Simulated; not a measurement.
# RhMn3NSe, PBE: a self-consistent calculation at fixed positions

Program: an electronic-structure code (development build), plane waves with its own PAW datasets. The cell is a crystal's, with a point defect. It was generated, and needn't be a real material.

## Input

Lengths are in Å, energies in eV and positions fractional. Keys for the starting density, mixing and convergence are left out.

```yaml
crystal:
  lattice:
    - [4.403866, -0.0813, -0.191277]
    - [-0.0813, 4.641219, 0.029121]
    - [-0.191277, 0.029121, 4.485567]
  atoms:
    - { symbol: Rh, position: [0.005509, 0.995541, 0.073258], spin: -1.0 }
    - { symbol: Mn, position: [0.000822, 0.525277, 0.519194], spin: 4.5 }
    - { symbol: Mn, position: [0.523516, 0.033842, 0.515677], spin: 4.5 }
    - { symbol: Mn, position: [0.484201, 0.530587, 0.014311], spin: 4.5 }
    - { symbol: "N", position: [0.489854, 0.511643, 0.484381], spin: 0.0 }
    - { symbol: Se, position: [0.971093, 0.951263, 0.533247], spin: 0.0 }
kpoints:
  mp_grid: { grid: [4, 4, 4], shift: [0.5, 0.5, 0.0] }
magnetization:
  spin_polarized: true
scf:
  occupations: { method: fermi_dirac }
hamiltonian:
  pseudopotentials: { kind: paw }
  xc: pbe
total_charge: 2
basis:
  ecutwfc: 420
```

## Result

- Free energy: -23974.9246 eV per cell, -3995.8208 eV per atom (its zero depends on the PAW datasets)
- Energy extrapolated to zero smearing: -23974.8726 eV per cell
- Valence electrons: 81
- k-points at the start of the run: 32
- Spin: collinear
- Total spin moment of the cell: about 2.5 μB

Electrons near each atom are the smooth valence density's integral over a sphere (radii in Å: Rh 1.40, Mn 1.40, N 1.02, Se 1.40). The spheres may overlap, only waves up to 11 Å⁻¹ are summed, and the values aren't ionic charges. The spin moments are the program's own, from other spheres that don't overlap.

| Atom | Electrons | Spin moment, μB |
|---|---|---|
| Rh 1 | 16.24 | -0.11 |
| Mn 2 | 14.53 | 2.92 |
| Mn 3 | 14.45 | 3.00 |
| Mn 4 | 13.65 | -3.72 |
| N 5 | 4.58 | 0.03 |
| Se 6 | 16.44 | -0.05 |

Long-wave Fourier components of the smooth valence density, as its integral over the cell times exp(-iG·r), in electrons:

| h k l | d, Å | Re | Im |
|---|---|---|---|
| 0 1 0 | 4.639 | 9.89 | 6.49 |
| 0 0 1 | 4.473 | -17.2 | -2.22 |
| 1 0 0 | 4.390 | 10.1 | 2.19 |
| 1 0 -1 | 3.276 | -7.08 | -3.56 |
| 1 -1 0 | 3.246 | 15.0 | -0.93 |
| 0 1 1 | 3.237 | -7.63 | -2.53 |
| 0 1 -1 | 3.203 | -6.95 | 1.02 |
| 1 1 0 | 3.134 | 14.5 | 9.75 |
| 1 0 1 | 3.007 | -8.66 | -5.63 |
| 1 -1 -1 | 2.720 | 23.6 | 10.6 |
| 1 1 -1 | 2.634 | 25.9 | -4.85 |
| 1 -1 1 | 2.543 | 23.4 | -0.25 |
| 1 1 1 | 2.504 | 21.9 | -15.3 |
| 0 2 0 | 2.319 | 41.9 | -4.25 |

This state isn't known to be the ground state.
